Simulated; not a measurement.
# Sb2Au2Eu2, a composed functional: a self-consistent calculation at fixed positions

Program: an electronic-structure code (development build), plane waves with its own PAW datasets. The cell is a crystal's, with a point defect. It was generated, and needn't be a real material.

## Input

Lengths are in Å, energies in eV and positions fractional. Keys for the starting density, mixing and convergence are left out.

```yaml
crystal:
  lattice:
    - [2.325737, 4.080648, -0.084983]
    - [-2.364397, 4.102969, 0.017334]
    - [-0.185963, -0.070987, 8.275773]
  atoms:
    - { symbol: Sb, position: [0.349072, 0.346752, 0.249655] }
    - { symbol: Au, position: [0.640757, 0.673115, 0.749532] }
    - { symbol: Sb, position: [0.382797, 0.287494, 0.742434] }
    - { symbol: Au, position: [0.679978, 0.666526, 0.264051] }
    - { symbol: Eu, position: [0.972708, 0.0305, 0.994125] }
    - { symbol: Eu, position: [0.972787, 0.03181, 0.499434] }
kpoints:
  mp_grid: { grid: [5, 5, 2], shift: [0.0, 0.5, 0.5] }
magnetization:
  spin_polarized: false
scf:
  occupations: { method: fermi_dirac }
  lower_state_search: "off"
hamiltonian:
  pseudopotentials: { kind: paw }
  xc: { exchange: rpbe, correlation: pbe }
basis:
  ecutwfc: 420
```

## Result

- Free energy: -56858.7203 eV per cell, -9476.4534 eV per atom (its zero depends on the PAW datasets)
- Energy extrapolated to zero smearing: -56857.8263 eV per cell
- Valence electrons: 102
- k-points at the start of the run: 25
- Spin: not polarised

Electrons near each atom are the smooth valence density's integral over a sphere (radii in Å: Sb 1.40, Au 1.40, Eu 1.40). The spheres may overlap, only waves up to 11 Å⁻¹ are summed, and the values aren't ionic charges.

| Atom | Electrons |
|---|---|
| Sb 1 | 13.23 |
| Au 2 | 17.96 |
| Sb 3 | 13.30 |
| Au 4 | 17.91 |
| Eu 5 | 14.69 |
| Eu 6 | 14.71 |

Long-wave Fourier components of the smooth valence density, as its integral over the cell times exp(-iG·r), in electrons:

| h k l | d, Å | Re | Im |
|---|---|---|---|
| 0 0 1 | 8.269 | -2.26 | 0.57 |
| 0 0 2 | 4.134 | -26.6 | 2.38 |
| 1 1 0 | 4.091 | 1.12 | -5.77 |
| 0 1 0 | 4.084 | 0.71 | 0.88 |
| 1 0 0 | 4.049 | -6.31 | 12.1 |
| 0 1 1 | 3.707 | 2.07 | 3.84 |
| 1 0 -1 | 3.706 | 0.66 | 3.31 |
| 1 1 -1 | 3.692 | -1.17 | -0.56 |
| 1 1 1 | 3.642 | 3.00 | 2.01 |
| 0 1 -1 | 3.619 | -0.60 | -4.84 |
| 1 0 1 | 3.571 | 1.07 | -4.84 |
| 1 0 -2 | 2.963 | 45.0 | -3.60 |
| 0 1 2 | 2.950 | 34.3 | -8.10 |
| 1 1 -2 | 2.933 | 34.4 | 3.53 |

This state isn't known to be the ground state.
